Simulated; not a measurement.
# Mn3ZnN, HSE06: a self-consistent calculation at fixed positions

Program: an electronic-structure code (development build), plane waves with its own PAW datasets. The cell is strained, with displaced atoms. It was generated, and needn't be a real material.

## Input

Lengths are in Å, energies in eV and positions fractional. Keys for the starting density, mixing and convergence are left out.

```yaml
crystal:
  lattice:
    - [3.764632, -0.000179, -0.000344]
    - [-0.000179, 3.765609, -0.000899]
    - [-0.000344, -0.000899, 3.766703]
  atoms:
    - { symbol: Mn, position: [0.051598, 0.451236, 0.481106] }
    - { symbol: Mn, position: [0.494212, 0.03215, 0.52672] }
    - { symbol: Mn, position: [0.487714, 0.503593, 0.964888] }
    - { symbol: Zn, position: [0.925133, 0.011229, 0.969495] }
    - { symbol: "N", position: [0.48741, 0.518048, 0.498283] }
kpoints:
  mp_grid: { grid: [3, 3, 3], shift: [0, 0, 0] }
magnetization:
  spin_polarized: false
scf:
  occupations: { method: cold, width: 0.0928 }
hamiltonian:
  pseudopotentials: { kind: paw }
  xc: hse06
basis:
  ecutwfc: 420
```

## Result

The hybrid ran on the mesh above. Its free energy and density were then corrected to a 5×5×5 mesh, by adding the change that a PBE run showed between the two meshes.

- Free energy: -15390.6002 eV per cell, -3078.1200 eV per atom (its zero depends on the PAW datasets)
- Valence electrons: 62
- k-points at the start of the run: 14
- Spin: not polarised

Electrons near each atom are the smooth valence density's integral over a sphere (radii in Å: Mn 1.40, Zn 1.40, N 1.02). The spheres may overlap, only waves up to 11 Å⁻¹ are summed, and the values aren't ionic charges.

| Atom | Electrons |
|---|---|
| Mn 1 | 15.72 |
| Mn 2 | 15.55 |
| Mn 3 | 15.53 |
| Zn 4 | 11.71 |
| N 5 | 5.54 |

Long-wave Fourier components of the smooth valence density, as its integral over the cell times exp(-iG·r), in electrons:

| h k l | d, Å | Re | Im |
|---|---|---|---|
| 0 0 1 | 3.767 | -6.29 | 4.97 |
| 0 1 0 | 3.766 | -5.75 | -5.94 |
| 1 0 0 | 3.765 | -7.68 | -1.15 |
| 0 1 -1 | 2.664 | 1.05 | 2.08 |
| 1 0 -1 | 2.663 | 1.78 | 9.94 |
| 1 0 1 | 2.663 | 0.06 | 3.03 |
| 1 -1 0 | 2.663 | 2.13 | 9.06 |
| 0 1 1 | 2.662 | 1.12 | 6.21 |
| 1 1 0 | 2.662 | 0.71 | 5.36 |
| 1 1 -1 | 2.175 | 28.4 | -0.98 |
| 1 -1 1 | 2.174 | 25.5 | 3.23 |
| 1 -1 -1 | 2.174 | 25.4 | -1.42 |
| 1 1 1 | 2.174 | 26.7 | 4.18 |
| 0 0 2 | 1.883 | 27.2 | 4.69 |

This state isn't known to be the ground state.
